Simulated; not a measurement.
# Be2Cl4Cu2S2, r2SCAN: a self-consistent calculation at fixed positions

Program: an electronic-structure code (development build), plane waves with its own PAW datasets. The cell is a known structure type with other elements put in, at an estimated volume. It was generated, and needn't be a real material.

## Input

Lengths are in Å, energies in eV and positions fractional. Keys for the starting density, mixing and convergence are left out.

```yaml
crystal:
  lattice:
    - [3.719447, 0.0, 0.0]
    - [1.859723, -5.991037, 0.0]
    - [0.0, 0.0, -8.056459]
  atoms:
    - { symbol: Be, position: [0.2997, 0.4006, 0.75] }
    - { symbol: Be, position: [0.7003, 0.5994, 0.25] }
    - { symbol: Cl, position: [0.35239, 0.29522, 0.43825] }
    - { symbol: Cl, position: [0.64761, 0.70478, 0.93825] }
    - { symbol: Cl, position: [0.64761, 0.70478, 0.56175] }
    - { symbol: Cl, position: [0.35239, 0.29522, 0.06175] }
    - { symbol: Cu, position: [0.0, 0.0, 0.5] }
    - { symbol: Cu, position: [0.0, 0.0, 0.0] }
    - { symbol: S, position: [0.93727, 0.12546, 0.75] }
    - { symbol: S, position: [0.06273, 0.87454, 0.25] }
kpoints:
  mp_grid: { grid: [5, 3, 3], shift: [0.5, 0.0, 0.0] }
magnetization:
  spin_polarized: false
scf:
  occupations: { method: fermi_dirac }
  lower_state_search: "off"
hamiltonian:
  pseudopotentials: { kind: paw }
  xc: r2scan
basis:
  ecutwfc: 500
```

## Result

- Free energy: -19598.4337 eV per cell, -1959.8434 eV per atom (its zero depends on the PAW datasets)
- Energy extrapolated to zero smearing: -19598.3663 eV per cell
- Valence electrons: 82
- k-points at the start of the run: 16
- Spin: not polarised

Electrons near each atom are the smooth valence density's integral over a sphere (radii in Å: Be 1.31, Cl 1.28, Cu 1.40, S 1.32). The spheres may overlap, only waves up to 11 Å⁻¹ are summed, and the values aren't ionic charges.

| Atom | Electrons |
|---|---|
| Be 1 | 1.05 |
| Be 2 | 1.05 |
| Cl 3 | 6.19 |
| Cl 4 | 6.19 |
| Cl 5 | 6.19 |
| Cl 6 | 6.19 |
| Cu 7 | 18.65 |
| Cu 8 | 18.65 |
| S 9 | 5.50 |
| S 10 | 5.50 |

Long-wave Fourier components of the smooth valence density, as its integral over the cell times exp(-iG·r), in electrons:

| h k l | d, Å | Re | Im |
|---|---|---|---|
| 0 1 0 | 5.991 | 33.4 | 0.00 |
| 0 1 1 | 4.808 | -0.26 | 0.00 |
| 0 1 -1 | 4.808 | 0.26 | 0.00 |
| 0 0 2 | 4.028 | 36.7 | 0.00 |
| 1 0 0 | 3.552 | 26.4 | 0.00 |
| 1 1 0 | 3.552 | 26.4 | 0.00 |
| 0 1 2 | 3.343 | 23.2 | 0.00 |
| 0 1 -2 | 3.343 | 23.2 | 0.00 |
| 1 0 1 | 3.250 | -6.32 | 0.00 |
| 1 0 -1 | 3.250 | 6.32 | 0.00 |
| 1 1 1 | 3.250 | 6.32 | 0.00 |
| 1 1 -1 | 3.250 | -6.32 | 0.00 |
| 0 2 0 | 2.995 | 17.0 | 0.00 |
| 0 2 1 | 2.808 | 6.57 | 0.00 |

This state isn't known to be the ground state.
